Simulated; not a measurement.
# AlP, PBE: a self-consistent calculation at fixed positions

Program: an electronic-structure code (development build), plane waves with its own PAW datasets. The cell is a known structure type with other elements put in, then strained and with its atoms displaced. It was generated, and needn't be a real material.

## Input

Lengths are in Å, energies in eV and positions fractional. Keys for the starting density, mixing and convergence are left out.

```yaml
crystal:
  lattice:
    - [0.058076, 2.464255, 2.485089]
    - [2.589912, 0.020879, 2.522286]
    - [2.60531, 2.51685, 0.005481]
  atoms:
    - { symbol: Al, position: [0.016528, 0.008723, 0.967841] }
    - { symbol: P, position: [0.515366, 0.539465, 0.45507] }
kpoints:
  mp_grid: { grid: [6, 6, 6], shift: [0.5, 0.5, 0.0] }
magnetization:
  spin_polarized: false
scf:
  occupations: { method: fermi_dirac }
  lower_state_search: "off"
hamiltonian:
  pseudopotentials: { kind: paw }
  xc: pbe
basis:
  ecutwfc: 420
```

## Result

- Free energy: -1293.8469 eV per cell, -646.9235 eV per atom (its zero depends on the PAW datasets)
- Energy extrapolated to zero smearing: -1293.8383 eV per cell
- Valence electrons: 8
- k-points at the start of the run: 108
- Spin: not polarised

Electrons near each atom are the smooth valence density's integral over a sphere (radii in Å: Al 1.40, P 1.39). The spheres may overlap, only waves up to 11 Å⁻¹ are summed, and the values aren't ionic charges.

| Atom | Electrons |
|---|---|
| Al 1 | 2.21 |
| P 2 | 4.76 |

Long-wave Fourier components of the smooth valence density, as its integral over the cell times exp(-iG·r), in electrons:

| h k l | d, Å | Re | Im |
|---|---|---|---|
| 1 1 1 | 2.936 | -1.33 | 0.15 |
| 0 0 1 | 2.929 | -1.27 | -0.42 |
| 0 1 0 | 2.905 | -1.26 | 0.43 |
| 1 0 0 | 2.848 | -1.26 | 0.12 |
| 0 1 1 | 2.567 | 1.37 | 0.07 |
| 1 1 0 | 2.501 | 1.12 | -0.37 |
| 1 0 1 | 2.479 | 1.12 | 0.20 |
| 1 1 2 | 1.810 | -0.11 | -0.03 |
| 1 2 1 | 1.807 | -0.11 | 0.00 |
| 1 0 -1 | 1.776 | -0.13 | 0.04 |
| 0 1 -1 | 1.772 | -0.18 | 0.06 |
| 1 -1 0 | 1.758 | -0.15 | 0.00 |
| 2 1 1 | 1.749 | -0.20 | 0.02 |
| 1 2 2 | 1.558 | 0.05 | -0.02 |

This state isn't known to be the ground state.
